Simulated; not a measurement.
# Be3Ge3, PBE: a self-consistent calculation at fixed positions

Program: an electronic-structure code (development build), plane waves with its own PAW datasets. The cell is a known structure type with other elements put in, at an estimated volume. It was generated, and needn't be a real material.

## Input

Lengths are in Å, energies in eV and positions fractional. Keys for the starting density, mixing and convergence are left out.

```yaml
crystal:
  lattice:
    - [4.525698, 0.0, 0.0]
    - [0.0, 2.783698, 0.0]
    - [-1.696428, 0.0, 6.559601]
  atoms:
    - { symbol: Be, position: [0.263, 0.5, 0.336] }
    - { symbol: Be, position: [0.737, 0.5, 0.664] }
    - { symbol: Ge, position: [0.234, 0.0, 0.66] }
    - { symbol: Ge, position: [0.766, 0.0, 0.34] }
    - { symbol: Be, position: [0.5, 0.5, 0.0] }
    - { symbol: Ge, position: [0.0, 0.0, 0.0] }
kpoints:
  mp_grid: { grid: [4, 6, 3], shift: [0.0, 0.0, 0.0] }
magnetization:
  spin_polarized: false
scf:
  occupations: { method: fermi_dirac }
  lower_state_search: "off"
hamiltonian:
  pseudopotentials: { kind: paw }
  xc: pbe
basis:
  ecutwfc: 420
```

## Result

- Free energy: -13159.7778 eV per cell, -2193.2963 eV per atom (its zero depends on the PAW datasets)
- Energy extrapolated to zero smearing: -13159.7473 eV per cell
- Valence electrons: 48
- k-points at the start of the run: 28
- Spin: not polarised

Electrons near each atom are the smooth valence density's integral over a sphere (radii in Å: Be 1.31, Ge 1.40). The spheres may overlap, only waves up to 11 Å⁻¹ are summed, and the values aren't ionic charges.

| Atom | Electrons |
|---|---|
| Be 1 | 1.68 |
| Be 2 | 1.68 |
| Ge 3 | 13.02 |
| Ge 4 | 13.02 |
| Be 5 | 1.63 |
| Ge 6 | 12.95 |

Long-wave Fourier components of the smooth valence density, as its integral over the cell times exp(-iG·r), in electrons:

| h k l | d, Å | Re | Im |
|---|---|---|---|
| 0 0 1 | 6.560 | -0.95 | 0.00 |
| 1 0 0 | 4.381 | 12.5 | 0.00 |
| 1 0 -1 | 4.156 | -8.05 | 0.00 |
| 1 0 1 | 3.284 | 24.4 | 0.00 |
| 0 0 2 | 3.280 | 1.55 | 0.00 |
| 1 0 -2 | 3.012 | 24.9 | 0.00 |
| 0 1 0 | 2.784 | 26.5 | 0.00 |
| 0 1 1 | 2.562 | -0.61 | 0.00 |
| 0 1 -1 | 2.562 | -0.61 | 0.00 |
| 1 0 2 | 2.358 | -7.22 | 0.00 |
| 1 1 0 | 2.350 | 10.1 | 0.00 |
| 1 -1 0 | 2.350 | 10.1 | 0.00 |
| 1 1 -1 | 2.313 | -6.54 | 0.00 |
| 1 -1 -1 | 2.313 | -6.54 | 0.00 |

This state isn't known to be the ground state.
